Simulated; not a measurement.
# Al2Te2O8, r2SCAN: a self-consistent calculation at fixed positions

Program: an electronic-structure code (development build), plane waves with its own PAW datasets. The cell is disordered. It was generated, and needn't be a real material.

## Input

Lengths are in Å, energies in eV and positions fractional. Keys for the starting density, mixing and convergence are left out.

```yaml
crystal:
  lattice:
    - [4.838747, 0.560309, -0.924113]
    - [-0.053268, 5.917801, -0.064887]
    - [-0.768529, -0.30852, 5.994242]
  atoms:
    - { symbol: Al, position: [0.681494, 0.647782, 0.889959] }
    - { symbol: Al, position: [0.150634, 0.420946, 0.207102] }
    - { symbol: Te, position: [0.770157, 0.128089, 0.885239] }
    - { symbol: Te, position: [0.157184, 0.092194, 0.566998] }
    - { symbol: O, position: [0.275673, 0.660929, 0.549143] }
    - { symbol: O, position: [0.961182, 0.522028, 0.627473] }
    - { symbol: O, position: [0.666404, 0.446471, 0.262476] }
    - { symbol: O, position: [0.631347, 0.105611, 0.322081] }
    - { symbol: O, position: [0.791179, 0.762442, 0.372006] }
    - { symbol: O, position: [0.187389, 0.750055, 0.880063] }
    - { symbol: O, position: [0.134513, 0.875246, 0.18443] }
    - { symbol: O, position: [0.551463, 0.373882, 0.541392] }
kpoints:
  mp_grid: { grid: [4, 3, 3], shift: [0.0, 0.0, 0.5] }
magnetization:
  spin_polarized: false
scf:
  occupations: { method: fermi_dirac }
  lower_state_search: "off"
hamiltonian:
  pseudopotentials: { kind: paw }
  xc: r2scan
basis:
  ecutwfc: 500
```

## Result

- Free energy: -19587.8484 eV per cell, -1632.3207 eV per atom (its zero depends on the PAW datasets)
- Energy extrapolated to zero smearing: -19587.7333 eV per cell
- Valence electrons: 86
- k-points at the start of the run: 19
- Spin: not polarised

Electrons near each atom are the smooth valence density's integral over a sphere (radii in Å: Al 1.40, Te 1.40, O 0.95). The spheres may overlap, only waves up to 11 Å⁻¹ are summed, and the values aren't ionic charges.

| Atom | Electrons |
|---|---|
| Al 1 | 1.50 |
| Al 2 | 1.52 |
| Te 3 | 13.88 |
| Te 4 | 13.68 |
| O 5 | 5.35 |
| O 6 | 5.28 |
| O 7 | 5.32 |
| O 8 | 5.28 |
| O 9 | 5.23 |
| O 10 | 5.32 |
| O 11 | 5.33 |
| O 12 | 5.36 |

Long-wave Fourier components of the smooth valence density, as its integral over the cell times exp(-iG·r), in electrons:

| h k l | d, Å | Re | Im |
|---|---|---|---|
| 0 1 0 | 5.882 | 9.20 | -5.12 |
| 0 0 1 | 5.742 | -15.2 | 4.93 |
| 1 0 0 | 4.687 | 8.45 | 4.57 |
| 1 0 -1 | 4.352 | -5.38 | 2.48 |
| 0 1 -1 | 4.170 | 0.56 | 0.08 |
| 0 1 1 | 4.051 | 11.0 | 3.84 |
| 1 1 0 | 3.842 | 20.0 | 3.60 |
| 1 1 -1 | 3.693 | 8.44 | 5.13 |
| 1 -1 0 | 3.511 | -6.28 | -9.64 |
| 1 -1 -1 | 3.332 | -3.91 | 15.5 |
| 1 0 1 | 3.180 | 7.32 | 14.9 |
| 0 2 0 | 2.941 | 1.37 | -14.7 |
| 1 0 -2 | 2.878 | 21.8 | -3.25 |
| 0 0 2 | 2.871 | 4.23 | 2.89 |

This state isn't known to be the ground state.
